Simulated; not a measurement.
# Na3F3O3Mo, PBE: a self-consistent calculation at fixed positions

Program: an electronic-structure code (development build), plane waves with its own PAW datasets. The cell matches entry 1532726 of the Crystallography Open Database, at 0.992 times its volume per atom.

## Input

Lengths are in Å, energies in eV and positions fractional. Keys for the starting density, mixing and convergence are left out.

```yaml
crystal:
  lattice:
    - [0.0, -3.205604, 4.611668]
    - [2.708615, -1.714439, -4.611668]
    - [5.822785, 0.0, 0.0]
  atoms:
    - { symbol: Na, position: [0.2275, 0.455, 0.3175] }
    - { symbol: F, position: [0.8246, 0.9566, 0.6908] }
    - { symbol: F, position: [0.3526, 0.1772, 0.6908] }
    - { symbol: F, position: [0.132, 0.4846, 0.6908] }
    - { symbol: O, position: [0.2542, 0.1548, 0.1533] }
    - { symbol: O, position: [0.6919, 0.9461, 0.1533] }
    - { symbol: O, position: [0.9006, 0.5925, 0.1533] }
    - { symbol: Mo, position: [0.0, 0.0, 0.0] }
    - { symbol: Na, position: [0.7349, 0.4698, 0.7953] }
    - { symbol: Na, position: [0.51, 0.02, 0.47] }
kpoints:
  mp_grid: { grid: [4, 5, 4], shift: [0.5, 0.0, 0.5] }
magnetization:
  spin_polarized: false
scf:
  occupations: { method: methfessel_paxton, width: 0.013 }
  lower_state_search: "off"
hamiltonian:
  pseudopotentials: { kind: paw }
  xc: pbe
basis:
  ecutwfc: 420
```

## Result

- Free energy: -13551.2883 eV per cell, -1355.1288 eV per atom (its zero depends on the PAW datasets)
- Energy extrapolated to zero smearing: -13551.2883 eV per cell
- Valence electrons: 80
- k-points at the start of the run: 40
- Spin: not polarised

Electrons near each atom are the smooth valence density's integral over a sphere (radii in Å: Na 1.40, F 0.96, O 0.95, Mo 1.40). The spheres may overlap, only waves up to 11 Å⁻¹ are summed, and the values aren't ionic charges.

| Atom | Electrons |
|---|---|
| Na 1 | 8.40 |
| F 2 | 6.74 |
| F 3 | 6.74 |
| F 4 | 6.74 |
| O 5 | 5.74 |
| O 6 | 5.74 |
| O 7 | 5.74 |
| Mo 8 | 14.11 |
| Na 9 | 8.37 |
| Na 10 | 8.43 |

Long-wave Fourier components of the smooth valence density, as its integral over the cell times exp(-iG·r), in electrons:

| h k l | d, Å | Re | Im |
|---|---|---|---|
| 0 0 1 | 4.836 | 4.19 | 3.48 |
| 0 1 1 | 4.612 | 8.62 | 0.80 |
| 1 0 0 | 4.612 | 8.62 | -0.80 |
| 1 -1 0 | 4.612 | 8.62 | 0.80 |
| 1 0 1 | 4.040 | 8.49 | 8.58 |
| 1 -1 -1 | 4.040 | 8.49 | -8.58 |
| 0 1 0 | 4.040 | 8.49 | -8.58 |
| 0 1 2 | 2.908 | 20.2 | -5.93 |
| 1 -1 1 | 2.908 | 20.2 | -5.93 |
| 1 0 -1 | 2.908 | 20.2 | 5.93 |
| 1 -2 -1 | 2.808 | 14.8 | -1.94 |
| 1 1 1 | 2.808 | 14.8 | -1.94 |
| 2 -1 0 | 2.808 | 14.8 | 1.94 |
| 0 1 -1 | 2.492 | -1.26 | 4.48 |

This state isn't known to be the ground state.
